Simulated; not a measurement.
# TiO, PBE: a self-consistent calculation at fixed positions

Program: an electronic-structure code (development build), plane waves with its own PAW datasets. The cell is a known structure type with other elements put in, at an estimated volume. It was generated, and needn't be a real material.

## Input

Lengths are in Å, energies in eV and positions fractional. Keys for the starting density, mixing and convergence are left out.

```yaml
crystal:
  lattice:
    - [0.0, 2.22733638, 2.22733638]
    - [2.22733638, 0.0, 2.22733638]
    - [2.22733638, 2.22733638, 0.0]
  atoms:
    - { symbol: Ti, position: [0.0, 0.0, 0.0], spin: 2.0 }
    - { symbol: O, position: [0.5, 0.5, 0.5] }
kpoints:
  mp_grid: { grid: [7, 7, 7], shift: [0.0, 0.0, 0.0] }
magnetization:
  spin_polarized: true
scf:
  occupations: { method: fermi_dirac, width: 0.0468 }
hamiltonian:
  pseudopotentials: { kind: paw }
  xc: pbe
basis:
  ecutwfc: 420
```

## Result

- Free energy: -3069.0423 eV per cell, -1534.5211 eV per atom (its zero depends on the PAW datasets)
- Energy extrapolated to zero smearing: -3069.0408 eV per cell
- Valence electrons: 18
- k-points at the start of the run: 20
- Spin: collinear, with every site's spin moment under 0.01 μB

Electrons near each atom are the smooth valence density's integral over a sphere (radii in Å: Ti 1.40, O 0.95). The spheres may overlap, only waves up to 11 Å⁻¹ are summed, and the values aren't ionic charges.

| Atom | Electrons |
|---|---|
| Ti 1 | 11.02 |
| O 2 | 5.69 |

Long-wave Fourier components of the smooth valence density, as its integral over the cell times exp(-iG·r), in electrons:

| h k l | d, Å | Re | Im |
|---|---|---|---|
| 0 1 0 | 2.572 | 2.45 | 0.00 |
| 1 0 0 | 2.572 | 2.45 | 0.00 |
| 0 0 1 | 2.572 | 2.45 | 0.00 |
| 1 1 1 | 2.572 | 2.45 | 0.00 |
| 0 1 1 | 2.227 | 8.96 | 0.00 |
| 1 0 1 | 2.227 | 8.96 | 0.00 |
| 1 1 0 | 2.227 | 8.96 | 0.00 |
| 1 -1 0 | 1.575 | 5.32 | 0.00 |
| 0 1 -1 | 1.575 | 5.32 | 0.00 |
| 1 0 -1 | 1.575 | 5.32 | 0.00 |
| 1 1 2 | 1.575 | 5.32 | 0.00 |
| 1 2 1 | 1.575 | 5.32 | 0.00 |
| 2 1 1 | 1.575 | 5.32 | 0.00 |
| 0 2 1 | 1.343 | 0.95 | 0.00 |

This state isn't known to be the ground state.
